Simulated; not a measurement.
# S4Ag5Fe8, r2SCAN: a self-consistent calculation at fixed positions

Program: an electronic-structure code (development build), plane waves with its own PAW datasets. The system is an isolated atom, molecule or cluster in a periodic box.

## Input

Lengths are in Å, energies in eV and positions fractional. Keys for the starting density, mixing and convergence are left out.

```yaml
crystal:
  lattice:
    - [12.541615, 0.0, 0.0]
    - [0.0, 12.541615, 0.0]
    - [0.0, 0.0, 12.541615]
  atoms:
    - { symbol: S, position: [0.37655723, 0.391982175, 0.607756577] }
    - { symbol: Ag, position: [0.28396435, 0.5, 0.284486847] }
    - { symbol: Fe, position: [0.28396435, 0.28396435, 0.5] }
    - { symbol: Fe, position: [0.5, 0.28396435, 0.284486847] }
    - { symbol: Ag, position: [0.5, 0.28396435, 0.715513153] }
    - { symbol: Ag, position: [0.71603565, 0.5, 0.284486847] }
    - { symbol: Fe, position: [0.71603565, 0.28396435, 0.5] }
    - { symbol: S, position: [0.608017825, 0.37655723, 0.392243423] }
    - { symbol: Fe, position: [0.28396435, 0.5, 0.715513153] }
    - { symbol: Fe, position: [0.28396435, 0.71603565, 0.5] }
    - { symbol: Fe, position: [0.5, 0.71603565, 0.284486847] }
    - { symbol: S, position: [0.391982175, 0.62344277, 0.392243423] }
    - { symbol: Ag, position: [0.5, 0.71603565, 0.715513153] }
    - { symbol: Fe, position: [0.71603565, 0.5, 0.715513153] }
    - { symbol: S, position: [0.62344277, 0.608017825, 0.607756577] }
    - { symbol: Ag, position: [0.5, 0.5, 0.5] }
    - { symbol: Fe, position: [0.71603565, 0.71603565, 0.5] }
kpoints:
  mp_grid: { grid: [1, 1, 1], shift: [0.0, 0.0, 0.0] }
magnetization:
  spin_polarized: false
scf:
  occupations: { method: fermi_dirac }
  lower_state_search: "off"
hamiltonian:
  pseudopotentials: { kind: paw }
  xc: r2scan
basis:
  ecutwfc: 500
```

## Result

- Free energy: -77478.6114 eV per cell, -4557.5654 eV per atom (its zero depends on the PAW datasets)
- Energy extrapolated to zero smearing: -77477.9748 eV per cell
- Valence electrons: 247
- k-points at the start of the run: 1
- Spin: not polarised

Electrons near each atom are the smooth valence density's integral over a sphere (radii in Å: S 1.32, Ag 1.40, Fe 1.40). The spheres may overlap, only waves up to 11 Å⁻¹ are summed, and the values aren't ionic charges.

| Atom | Electrons |
|---|---|
| S 1 | 5.46 |
| Ag 2 | 17.87 |
| Fe 3 | 15.06 |
| Fe 4 | 15.06 |
| Ag 5 | 17.87 |
| Ag 6 | 17.87 |
| Fe 7 | 15.06 |
| S 8 | 5.46 |
| Fe 9 | 15.06 |
| Fe 10 | 15.06 |
| Fe 11 | 15.06 |
| S 12 | 5.46 |
| Ag 13 | 17.87 |
| Fe 14 | 15.06 |
| S 15 | 5.46 |
| Ag 16 | 18.16 |
| Fe 17 | 15.06 |

Long-wave Fourier components of the smooth valence density, as its integral over the cell times exp(-iG·r), in electrons:

| h k l | d, Å | Re | Im |
|---|---|---|---|
| 0 0 1 | 12.542 | -128 | 0.00 |
| 0 1 0 | 12.542 | -132 | 0.00 |
| 1 0 0 | 12.542 | -132 | 0.00 |
| 0 1 1 | 8.868 | 61.3 | 3.77 |
| 0 1 -1 | 8.868 | 61.3 | -3.77 |
| 1 0 1 | 8.868 | 61.3 | -3.77 |
| 1 0 -1 | 8.868 | 61.3 | 3.77 |
| 1 1 0 | 8.868 | 61.3 | 0.00 |
| 1 -1 0 | 8.868 | 61.3 | 0.00 |
| 1 1 1 | 7.241 | -35.2 | -5.83 |
| 1 1 -1 | 7.241 | -35.2 | 5.83 |
| 1 -1 1 | 7.241 | -35.2 | 5.83 |
| 1 -1 -1 | 7.241 | -35.2 | -5.83 |
| 0 0 2 | 6.271 | -35.2 | 0.00 |

This state isn't known to be the ground state.
